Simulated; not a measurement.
# Sn4Tl4Pt4, r2SCAN: a self-consistent calculation at fixed positions

Program: an electronic-structure code (development build), plane waves with its own PAW datasets. The cell is a known structure type with other elements put in, at an estimated volume. It was generated, and needn't be a real material.

## Input

Lengths are in Å, energies in eV and positions fractional. Keys for the starting density, mixing and convergence are left out.

```yaml
crystal:
  lattice:
    - [7.358409, 0.0, 0.0]
    - [0.0, 7.903561, 0.0]
    - [0.0, 0.0, 4.563436]
  atoms:
    - { symbol: Sn, position: [0.82368, 0.91678, 0.7538] }
    - { symbol: Sn, position: [0.17632, 0.08322, 0.2538] }
    - { symbol: Sn, position: [0.67632, 0.41678, 0.2538] }
    - { symbol: Sn, position: [0.32368, 0.58322, 0.7538] }
    - { symbol: Tl, position: [0.4879, 0.1958, 0.75] }
    - { symbol: Tl, position: [0.5121, 0.8042, 0.25] }
    - { symbol: Tl, position: [0.0121, 0.6958, 0.25] }
    - { symbol: Tl, position: [0.9879, 0.3042, 0.75] }
    - { symbol: Pt, position: [0.70944, 0.59097, 0.7573] }
    - { symbol: Pt, position: [0.29056, 0.40903, 0.2573] }
    - { symbol: Pt, position: [0.79056, 0.09097, 0.2573] }
    - { symbol: Pt, position: [0.20944, 0.90903, 0.7573] }
kpoints:
  mp_grid: { grid: [3, 3, 4], shift: [0.5, 0.0, 0.5] }
magnetization:
  spin_polarized: false
scf:
  occupations: { method: cold, width: 0.0824 }
  lower_state_search: "off"
hamiltonian:
  pseudopotentials: { kind: paw }
  xc: r2scan
basis:
  ecutwfc: 500
```

## Result

- Free energy: -120137.9612 eV per cell, -10011.4968 eV per atom (its zero depends on the PAW datasets)
- Energy extrapolated to zero smearing: -120137.9616 eV per cell
- Valence electrons: 180
- k-points at the start of the run: 8
- Spin: not polarised

Electrons near each atom are the smooth valence density's integral over a sphere (radii in Å: Sn 1.40, Tl 1.40, Pt 1.40). The spheres may overlap, only waves up to 11 Å⁻¹ are summed, and the values aren't ionic charges.

| Atom | Electrons |
|---|---|
| Sn 1 | 12.31 |
| Sn 2 | 12.31 |
| Sn 3 | 12.31 |
| Sn 4 | 12.31 |
| Tl 5 | 11.29 |
| Tl 6 | 11.29 |
| Tl 7 | 11.29 |
| Tl 8 | 11.29 |
| Pt 9 | 17.06 |
| Pt 10 | 17.06 |
| Pt 11 | 17.06 |
| Pt 12 | 17.06 |

Long-wave Fourier components of the smooth valence density, as its integral over the cell times exp(-iG·r), in electrons:

| h k l | d, Å | Re | Im |
|---|---|---|---|
| 1 1 0 | 5.386 | 16.9 | 0.00 |
| 1 -1 0 | 5.386 | 16.9 | 0.00 |
| 0 1 1 | 3.952 | -15.5 | 1.80 |
| 0 1 -1 | 3.952 | 15.5 | 1.80 |
| 0 2 0 | 3.952 | 14.7 | 0.00 |
| 2 0 0 | 3.679 | -34.5 | 0.00 |
| 1 1 1 | 3.482 | 12.7 | -1.17 |
| 1 1 -1 | 3.482 | -12.7 | -1.17 |
| 1 -1 1 | 3.482 | 12.7 | -1.17 |
| 1 -1 -1 | 3.482 | -12.7 | -1.17 |
| 1 2 0 | 3.482 | 13.7 | 0.00 |
| 1 -2 0 | 3.482 | -13.7 | 0.00 |
| 2 1 0 | 3.336 | 2.88 | 0.00 |
| 2 -1 0 | 3.336 | -2.88 | 0.00 |

This state isn't known to be the ground state.
